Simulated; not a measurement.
# Sc10Sn6, BLYP: a self-consistent calculation at fixed positions

Program: an electronic-structure code (development build), plane waves with its own PAW datasets. The cell is a known structure type with other elements put in, at an estimated volume, with no exact symmetry. It was generated, and needn't be a real material.

## Input

Lengths are in Å, energies in eV and positions fractional. Keys for the starting density, mixing and convergence are left out.

```yaml
crystal:
  lattice:
    - [8.23045482, 0.10674125, 0.02166171]
    - [-4.02278675, 6.87756764, 0.04150651]
    - [0.01570877, 0.04382563, 5.97240617]
  atoms:
    - { symbol: Sc, position: [0.20277, 0.981009, 0.2593] }
    - { symbol: Sc, position: [0.212099, 0.239776, 0.768416] }
    - { symbol: Sc, position: [0.971034, 0.24031, 0.253549] }
    - { symbol: Sc, position: [0.815453, 0.039925, 0.787418] }
    - { symbol: Sc, position: [0.775771, 0.741624, 0.285462] }
    - { symbol: Sc, position: [0.044182, 0.797039, 0.766877] }
    - { symbol: Sc, position: [0.324485, 0.675692, 0.974118] }
    - { symbol: Sc, position: [0.636947, 0.348743, 0.522934] }
    - { symbol: Sc, position: [0.655096, 0.318546, 0.944128] }
    - { symbol: Sc, position: [0.305152, 0.661338, 0.521592] }
    - { symbol: Sn, position: [0.632532, 0.018689, 0.243298] }
    - { symbol: Sn, position: [0.554091, 0.567327, 0.699499] }
    - { symbol: Sn, position: [0.00709, 0.596756, 0.254361] }
    - { symbol: Sn, position: [0.444104, 0.040451, 0.723283] }
    - { symbol: Sn, position: [0.341025, 0.372082, 0.26834] }
    - { symbol: Sn, position: [0.015954, 0.399276, 0.658493] }
kpoints:
  mp_grid: { grid: [3, 3, 3], shift: [0.0, 0.0, 0.0] }
magnetization:
  spin_polarized: false
scf:
  occupations: { method: fermi_dirac }
  lower_state_search: "off"
hamiltonian:
  pseudopotentials: { kind: paw }
  xc: blyp
basis:
  ecutwfc: 420
```

## Result

- Free energy: -57660.7813 eV per cell, -3603.7988 eV per atom (its zero depends on the PAW datasets)
- Energy extrapolated to zero smearing: -57660.5916 eV per cell
- Valence electrons: 194
- k-points at the start of the run: 14
- Spin: not polarised

Electrons near each atom are the smooth valence density's integral over a sphere (radii in Å: Sc 1.40, Sn 1.40). The spheres may overlap, only waves up to 11 Å⁻¹ are summed, and the values aren't ionic charges.

| Atom | Electrons |
|---|---|
| Sc 1 | 9.61 |
| Sc 2 | 9.76 |
| Sc 3 | 9.91 |
| Sc 4 | 9.62 |
| Sc 5 | 9.56 |
| Sc 6 | 9.52 |
| Sc 7 | 9.67 |
| Sc 8 | 10.10 |
| Sc 9 | 9.85 |
| Sc 10 | 10.03 |
| Sn 11 | 12.59 |
| Sn 12 | 12.74 |
| Sn 13 | 12.75 |
| Sn 14 | 12.78 |
| Sn 15 | 12.60 |
| Sn 16 | 12.88 |

Long-wave Fourier components of the smooth valence density, as the integral over the cell of the density times exp(-iG·r), in electrons:

| h k l | d, Å | Re | Im |
|---|---|---|---|
| 1 0 0 | 7.158 | -3.75 | -6.84 |
| 1 -1 0 | 6.995 | -12.6 | 3.55 |
| 0 1 0 | 6.929 | -12.5 | -10.3 |
| 0 0 1 | 5.972 | -12.6 | 4.59 |
| 1 0 1 | 4.613 | 3.60 | -9.37 |
| 1 0 -1 | 4.559 | -2.68 | 12.0 |
| 0 1 1 | 4.557 | 17.4 | -0.66 |
| 1 -1 -1 | 4.549 | -2.70 | 0.98 |
| 1 -1 1 | 4.535 | 0.15 | -0.19 |
| 0 1 -1 | 4.491 | 6.08 | 2.29 |
| 2 -1 0 | 4.114 | -4.91 | 2.31 |
| 1 1 0 | 4.074 | 2.42 | 11.4 |
| 1 -2 0 | 3.983 | -13.9 | -0.08 |
| 2 0 0 | 3.579 | 3.37 | -7.97 |

This state isn't known to be the ground state.
